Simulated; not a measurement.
# SrSnHK, a composed functional: a self-consistent calculation at fixed positions

Program: an electronic-structure code (development build), plane waves with its own PAW datasets. The cell is a known structure type with other elements put in, at an estimated volume. It was generated, and needn't be a real material.

## Input

Lengths are in Å, energies in eV and positions fractional. Keys for the starting density, mixing and convergence are left out.

```yaml
crystal:
  lattice:
    - [4.87083, 0.0, 0.0]
    - [-2.435415, 4.218268, 0.0]
    - [0.0, 0.0, 5.640423]
  atoms:
    - { symbol: Sr, position: [0.0, 0.0, 0.0] }
    - { symbol: Sn, position: [0.3333, 0.6667, 0.4521] }
    - { symbol: H, position: [0.6667, 0.3333, 0.9366] }
    - { symbol: K, position: [0.6667, 0.3333, 0.6006] }
kpoints:
  mp_grid: { grid: [3, 3, 2], shift: [0, 0, 0] }
magnetization:
  spin_polarized: false
scf:
  occupations: { method: fermi_dirac }
hamiltonian:
  pseudopotentials: { kind: paw }
  xc:
    exchange: pbe
    correlation: pbe
    exx: { coeff: 0.386, omega: 0.239 }
basis:
  ecutwfc: 420
```

## Result

The hybrid ran on the mesh above. Its free energy and density were then corrected to a 4×4×3 mesh, by adding the change that a PBE run showed between the two meshes.

- Free energy: -11132.2008 eV per cell, -2783.0502 eV per atom (its zero depends on the PAW datasets)
- Valence electrons: 34
- k-points at the start of the run: 8
- Spin: not polarised

Electrons near each atom are the smooth valence density's integral over a sphere (radii in Å: Sr 1.40, Sn 1.40, H 0.66, K 1.40). The spheres may overlap, only waves up to 11 Å⁻¹ are summed, and the values aren't ionic charges.

| Atom | Electrons |
|---|---|
| Sr 1 | 7.90 |
| Sn 2 | 12.17 |
| H 3 | 0.65 |
| K 4 | 8.09 |

Long-wave Fourier components of the smooth valence density, as its integral over the cell times exp(-iG·r), in electrons:

| h k l | d, Å | Re | Im |
|---|---|---|---|
| 0 0 1 | 5.640 | -8.65 | 1.20 |
| 1 0 0 | 4.218 | -2.61 | -2.63 |
| 0 1 0 | 4.218 | -2.61 | 2.63 |
| 1 -1 0 | 4.218 | -2.61 | 2.63 |
| 0 1 1 | 3.378 | 16.6 | -4.75 |
| 0 1 -1 | 3.378 | 5.82 | -3.72 |
| 1 0 1 | 3.378 | 5.82 | 3.72 |
| 1 0 -1 | 3.378 | 16.6 | 4.75 |
| 1 -1 1 | 3.378 | 16.6 | -4.75 |
| 1 -1 -1 | 3.378 | 5.83 | -3.71 |
| 0 0 2 | 2.820 | 12.5 | 0.21 |
| 1 1 0 | 2.435 | 14.9 | 0.00 |
| 1 -2 0 | 2.435 | 14.9 | 0.00 |
| 2 -1 0 | 2.435 | 14.9 | 0.00 |

This state isn't known to be the ground state.
